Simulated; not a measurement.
# Ba2I2F2, PBE: a self-consistent calculation at fixed positions

Program: an electronic-structure code (development build), plane waves with its own PAW datasets. The cell is disordered. It was generated, and needn't be a real material.

## Input

Lengths are in Å, energies in eV and positions fractional. Keys for the starting density, mixing and convergence are left out.

```yaml
crystal:
  lattice:
    - [7.162437, 0.603709, 0.624441]
    - [-0.26033, 5.499517, 0.48571]
    - [-0.022375, 0.955083, 4.908761]
  atoms:
    - { symbol: Ba, position: [0.812921, 0.436489, 0.338676] }
    - { symbol: Ba, position: [0.50934, 0.859685, 0.763314] }
    - { symbol: I, position: [0.137021, 0.283079, 0.840127] }
    - { symbol: I, position: [0.176006, 0.824741, 0.32311] }
    - { symbol: F, position: [0.402475, 0.468429, 0.507003] }
    - { symbol: F, position: [0.284389, 0.23064, 0.360501] }
kpoints:
  mp_grid: { grid: [3, 4, 4], shift: [0.5, 0.0, 0.5] }
magnetization:
  spin_polarized: false
scf:
  occupations: { method: fermi_dirac }
  lower_state_search: "off"
hamiltonian:
  pseudopotentials: { kind: paw }
  xc: pbe
basis:
  ecutwfc: 420
```

## Result

- Free energy: -28542.1845 eV per cell, -4757.0307 eV per atom (its zero depends on the PAW datasets)
- Energy extrapolated to zero smearing: -28542.1235 eV per cell
- Valence electrons: 68
- k-points at the start of the run: 24
- Spin: not polarised

Electrons near each atom are the smooth valence density's integral over a sphere (radii in Å: Ba 1.40, I 1.40, F 0.96). The spheres may overlap, only waves up to 11 Å⁻¹ are summed, and the values aren't ionic charges.

| Atom | Electrons |
|---|---|
| Ba 1 | 7.34 |
| Ba 2 | 7.31 |
| I 3 | 15.07 |
| I 4 | 15.07 |
| F 5 | 6.67 |
| F 6 | 6.68 |

Long-wave Fourier components of the smooth valence density, as the integral over the cell of the density times exp(-iG·r), in electrons:

| h k l | d, Å | Re | Im |
|---|---|---|---|
| 1 0 0 | 7.180 | 5.18 | -28.3 |
| 0 1 0 | 5.311 | -4.07 | -6.57 |
| 0 0 1 | 4.787 | -12.1 | -4.60 |
| 1 1 0 | 4.307 | -4.08 | -10.7 |
| 1 -1 0 | 4.233 | 4.72 | 0.92 |
| 0 1 1 | 4.168 | 14.6 | -5.67 |
| 1 0 1 | 4.155 | 3.75 | 0.41 |
| 1 0 -1 | 3.831 | 9.17 | 8.58 |
| 1 1 1 | 3.756 | -6.91 | -23.4 |
| 2 0 0 | 3.590 | -10.5 | -9.81 |
| 1 -1 -1 | 3.471 | 22.4 | 1.91 |
| 0 1 -1 | 3.152 | -4.97 | -2.50 |
| 2 0 1 | 3.001 | 9.84 | 3.86 |
| 2 1 0 | 3.000 | 1.50 | -4.56 |

This state isn't known to be the ground state.
